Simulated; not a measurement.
# MnPF2, HSE06: a self-consistent calculation at fixed positions

Program: an electronic-structure code (development build), plane waves with its own PAW datasets. The cell is a known structure type with other elements put in, at an estimated volume. It was generated, and needn't be a real material.

## Input

Lengths are in Å, energies in eV and positions fractional. Keys for the starting density, mixing and convergence are left out.

```yaml
crystal:
  lattice:
    - [3.70768694, 0.0, 0.0]
    - [-1.85384347, 3.21095815, 0.0]
    - [-1.85384347, 1.07031938, 5.27980183]
  atoms:
    - { symbol: Mn, position: [0.0, 0.0, 0.0001], spin: 4.5 }
    - { symbol: P, position: [0.5, 0.5, 0.5] }
    - { symbol: F, position: [0.5855, 0.4145, 0.7565] }
    - { symbol: F, position: [0.4145, 0.5855, 0.2435] }
kpoints:
  mp_grid: { grid: [3, 3, 2], shift: [0, 0, 0] }
magnetization:
  spin_polarized: true
scf:
  occupations: { method: fermi_dirac }
hamiltonian:
  pseudopotentials: { kind: paw }
  xc: hse06
basis:
  ecutwfc: 420
```

## Result

The hybrid ran on the mesh above. Its free energy and density were then corrected to a 6×6×4 mesh, by adding the change that a PBE run showed between the two meshes.

- Free energy: -6260.2463 eV per cell, -1565.0616 eV per atom (its zero depends on the PAW datasets)
- Valence electrons: 34
- k-points at the start of the run: 8
- Spin: collinear
- Total spin moment of the cell: about 5.6 μB

Electrons near each atom are the smooth valence density's integral over a sphere (radii in Å: Mn 1.40, P 1.39, F 0.96). The spheres may overlap, only waves up to 11 Å⁻¹ are summed, and the values aren't ionic charges. The spin moments are the program's own, from other spheres that don't overlap.

| Atom | Electrons | Spin moment, μB |
|---|---|---|
| Mn 1 | 13.66 | 4.51 |
| P 2 | 10.02 | 0.03 |
| F 3 | 7.08 | 0.10 |
| F 4 | 7.08 | 0.10 |

Long-wave Fourier components of the smooth valence density, as its integral over the cell times exp(-iG·r), in electrons:

| h k l | d, Å | Re | Im |
|---|---|---|---|
| 0 0 1 | 5.280 | 9.72 | -0.01 |
| 1 0 0 | 3.147 | -0.59 | 0.00 |
| 0 1 0 | 3.147 | -0.59 | 0.00 |
| 1 -1 -1 | 3.147 | -0.57 | 0.01 |
| 1 0 -1 | 2.976 | 16.9 | 0.01 |
| 0 1 1 | 2.976 | 16.9 | -0.01 |
| 1 -1 0 | 2.976 | 16.9 | 0.00 |
| 0 0 2 | 2.640 | 1.18 | -0.01 |
| 1 0 1 | 2.494 | 4.85 | -0.01 |
| 0 1 -1 | 2.494 | 4.85 | 0.01 |
| 1 -1 -2 | 2.494 | 4.84 | 0.01 |
| 1 0 -2 | 2.255 | 15.9 | 0.01 |
| 0 1 2 | 2.255 | 15.9 | -0.01 |
| 1 -1 1 | 2.255 | 15.9 | -0.01 |

This state isn't known to be the ground state.
